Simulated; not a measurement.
# Co2O4, PBE +U: a self-consistent calculation at fixed positions

Program: an electronic-structure code (development build), plane waves with its own PAW datasets. The cell is a known structure type with other elements put in, at an estimated volume. It was generated, and needn't be a real material.

## Input

Lengths are in Å, energies in eV and positions fractional. Keys for the starting density, mixing and convergence are left out.

```yaml
crystal:
  lattice:
    - [4.38861801, 0.0, 0.0]
    - [0.0, 4.38861801, 0.0]
    - [0.0, 0.0, 2.88486541]
  atoms:
    - { symbol: Co, position: [0.0, 0.0, 0.0], spin: 3.0 }
    - { symbol: Co, position: [0.5, 0.5, 0.5], spin: 3.0 }
    - { symbol: O, position: [0.304, 0.304, 0.0] }
    - { symbol: O, position: [0.696, 0.696, 0.0] }
    - { symbol: O, position: [0.804, 0.196, 0.5] }
    - { symbol: O, position: [0.196, 0.804, 0.5] }
kpoints:
  mp_grid: { grid: [4, 4, 6], shift: [0.5, 0.5, 0.5] }
magnetization:
  spin_polarized: true
scf:
  occupations: { method: fermi_dirac }
hamiltonian:
  pseudopotentials: { kind: paw }
  xc: pbe
  hubbard:
    sites: [{ species: Co, l: d, u_eff: 2.15 }]
    projectors: all-electron-ortho-atomic
basis:
  ecutwfc: 420
```

## Result

- Free energy: -12514.5233 eV per cell, -2085.7539 eV per atom (its zero depends on the PAW datasets)
- Energy extrapolated to zero smearing: -12514.4909 eV per cell
- Valence electrons: 58
- k-points at the start of the run: 9
- Spin: collinear
- Total spin moment of the cell: about 2.0 μB

Electrons near each atom are the smooth valence density's integral over a sphere (radii in Å: Co 1.39, O 0.95). The spheres may overlap, only waves up to 11 Å⁻¹ are summed, and the values aren't ionic charges. The spin moments are the program's own, from other spheres that don't overlap.

| Atom | Electrons | Spin moment, μB |
|---|---|---|
| Co 1 | 17.93 | 0.51 |
| Co 2 | 17.93 | 0.51 |
| O 3 | 5.62 | 0.22 |
| O 4 | 5.62 | 0.22 |
| O 5 | 5.62 | 0.22 |
| O 6 | 5.62 | 0.22 |

Long-wave Fourier components of the smooth valence density, as the integral over the cell of the density times exp(-iG·r), in electrons:

| h k l | d, Å | Re | Im |
|---|---|---|---|
| 1 1 0 | 3.103 | 27.1 | 0.00 |
| 1 -1 0 | 3.103 | 27.1 | 0.00 |
| 0 1 1 | 2.411 | 16.9 | 0.00 |
| 0 1 -1 | 2.411 | 16.9 | 0.00 |
| 1 0 1 | 2.411 | 16.9 | 0.00 |
| 1 0 -1 | 2.411 | 16.9 | 0.00 |
| 0 2 0 | 2.194 | 10.2 | 0.00 |
| 2 0 0 | 2.194 | 10.2 | 0.00 |
| 1 1 1 | 2.113 | -11.4 | 0.00 |
| 1 1 -1 | 2.113 | -11.4 | 0.00 |
| 1 -1 1 | 2.113 | 11.4 | 0.00 |
| 1 -1 -1 | 2.113 | 11.4 | 0.00 |
| 1 2 0 | 1.963 | 6.91 | 0.00 |
| 1 -2 0 | 1.963 | -6.91 | 0.00 |

This state isn't known to be the ground state.
